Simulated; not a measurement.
# F6Rb3Y, a composed functional: a self-consistent calculation at fixed positions

Program: an electronic-structure code (development build), plane waves with its own PAW datasets. The cell is disordered. It was generated, and needn't be a real material.

## Input

Lengths are in Å, energies in eV and positions fractional. Keys for the starting density, mixing and convergence are left out.

```yaml
crystal:
  lattice:
    - [6.400794, -1.598577, -1.039468]
    - [0.843812, 5.589208, 0.707398]
    - [-0.371327, 0.59852, 6.16658]
  atoms:
    - { symbol: F, position: [0.338881, 0.981036, 0.700814] }
    - { symbol: F, position: [0.514395, 0.234832, 0.466088] }
    - { symbol: Rb, position: [0.649407, 0.513754, 0.100418] }
    - { symbol: Rb, position: [0.217799, 0.555771, 0.323131] }
    - { symbol: Rb, position: [0.897318, 0.745206, 0.62904] }
    - { symbol: F, position: [0.89399, 0.229664, 0.46136] }
    - { symbol: F, position: [0.72668, 0.142695, 0.663378] }
    - { symbol: F, position: [0.303792, 0.01041, 0.962956] }
    - { symbol: F, position: [0.550564, 0.442192, 0.665604] }
    - { symbol: "Y", position: [0.962742, 0.081904, 0.05642] }
kpoints:
  mp_grid: { grid: [3, 3, 3], shift: [0.0, 0.5, 0.5] }
magnetization:
  spin_polarized: false
scf:
  occupations: { method: fermi_dirac }
  lower_state_search: "off"
hamiltonian:
  pseudopotentials: { kind: paw }
  xc: { exchange: rpw86, correlation: pbe }
basis:
  ecutwfc: 420
```

## Result

- Free energy: -18684.1196 eV per cell, -1868.4120 eV per atom (its zero depends on the PAW datasets)
- Energy extrapolated to zero smearing: -18683.9676 eV per cell
- Valence electrons: 80
- k-points at the start of the run: 14
- Spin: not polarised

Electrons near each atom are the smooth valence density's integral over a sphere (radii in Å: F 0.96, Rb 1.40, Y 1.40). The spheres may overlap, only waves up to 11 Å⁻¹ are summed, and the values aren't ionic charges.

| Atom | Electrons |
|---|---|
| F 1 | 6.55 |
| F 2 | 6.59 |
| Rb 3 | 7.48 |
| Rb 4 | 7.48 |
| Rb 5 | 7.47 |
| F 6 | 6.64 |
| F 7 | 6.63 |
| F 8 | 6.58 |
| F 9 | 6.63 |
| Y 10 | 8.67 |

Long-wave Fourier components of the smooth valence density, as its integral over the cell times exp(-iG·r), in electrons:

| h k l | d, Å | Re | Im |
|---|---|---|---|
| 1 0 0 | 6.477 | -3.17 | 6.58 |
| 0 0 1 | 5.924 | -9.87 | 8.22 |
| 0 1 0 | 5.558 | 6.31 | -14.6 |
| 1 0 -1 | 4.940 | 8.10 | 0.68 |
| 0 1 1 | 4.501 | 6.71 | 19.2 |
| 1 -1 0 | 4.364 | -1.07 | -12.1 |
| 1 -1 -1 | 4.146 | -2.49 | 0.89 |
| 1 1 0 | 4.086 | 16.5 | -1.57 |
| 1 0 1 | 3.963 | 0.01 | -14.7 |
| 0 1 -1 | 3.718 | 7.43 | -2.92 |
| 1 1 1 | 3.366 | -0.20 | -18.4 |
| 1 1 -1 | 3.361 | -2.71 | -15.3 |
| 2 0 0 | 3.239 | 0.12 | 9.20 |
| 2 0 -1 | 3.144 | 1.17 | -1.16 |

This state isn't known to be the ground state.
